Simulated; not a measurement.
# PdMn3N, a composed functional: a self-consistent calculation at fixed positions

Program: an electronic-structure code (development build), plane waves with its own PAW datasets. The cell is strained, with displaced atoms. It was generated, and needn't be a real material.

## Input

Lengths are in Å, energies in eV and positions fractional. Keys for the starting density, mixing and convergence are left out.

```yaml
crystal:
  lattice:
    - [4.055509, 0.041352, -0.078941]
    - [0.041352, 4.042018, -0.033435]
    - [-0.078941, -0.033435, 4.128347]
  atoms:
    - { symbol: Pd, position: [0.999413, 0.980086, 0.011222], spin: 1.0 }
    - { symbol: Mn, position: [0.997311, 0.519539, 0.506218], spin: 4.5 }
    - { symbol: Mn, position: [0.474562, 0.009423, 0.490111], spin: 4.5 }
    - { symbol: Mn, position: [0.496052, 0.501738, 0.010595], spin: 4.5 }
    - { symbol: "N", position: [0.501761, 0.534341, 0.515718] }
kpoints:
  mp_grid: { grid: [3, 3, 3], shift: [0, 0, 0] }
magnetization:
  spin_polarized: true
scf:
  occupations: { method: fermi_dirac }
hamiltonian:
  pseudopotentials: { kind: paw }
  xc:
    exchange: hjs_pbesol
    correlation: pbesol
    exx: { coeff: 0.165, omega: 0.27 }
basis:
  ecutwfc: 420
```

## Result

The hybrid ran on the mesh above. Its free energy and density were then corrected to a 5×5×4 mesh, by adding the change that a PBEsol run showed between the two meshes.

- Free energy: -18922.8235 eV per cell, -3784.5647 eV per atom (its zero depends on the PAW datasets)
- Valence electrons: 68
- k-points at the start of the run: 14
- Spin: collinear
- Total spin moment of the cell: about 3.9 μB

Electrons near each atom are the smooth valence density's integral over a sphere (radii in Å: Pd 1.40, Mn 1.40, N 1.02). The spheres may overlap, only waves up to 11 Å⁻¹ are summed, and the values aren't ionic charges. The spin moments are the program's own, from other spheres that don't overlap.

| Atom | Electrons | Spin moment, μB |
|---|---|---|
| Pd 1 | 17.34 | 0.07 |
| Mn 2 | 14.48 | 3.48 |
| Mn 3 | 14.52 | -3.38 |
| Mn 4 | 14.39 | 3.56 |
| N 5 | 5.05 | -0.04 |

Long-wave Fourier components of the smooth valence density, as its integral over the cell times exp(-iG·r), in electrons:

| h k l | d, Å | Re | Im |
|---|---|---|---|
| 0 0 1 | 4.126 | -1.91 | -1.70 |
| 1 0 0 | 4.053 | -1.73 | -1.92 |
| 0 1 0 | 4.041 | -1.87 | 3.53 |
| 1 0 -1 | 2.948 | 4.60 | 0.64 |
| 0 1 -1 | 2.910 | 4.36 | 1.64 |
| 1 1 0 | 2.890 | 4.43 | 0.89 |
| 0 1 1 | 2.864 | 4.17 | -1.29 |
| 1 0 1 | 2.837 | 4.12 | 1.72 |
| 1 -1 0 | 2.833 | 4.55 | -3.89 |
| 1 1 -1 | 2.412 | 33.0 | 2.69 |
| 1 -1 -1 | 2.353 | 32.4 | 2.52 |
| 1 1 1 | 2.325 | 32.1 | 1.07 |
| 1 -1 1 | 2.319 | 31.6 | 0.97 |
| 0 0 2 | 2.063 | 32.9 | -2.20 |

This state isn't known to be the ground state.
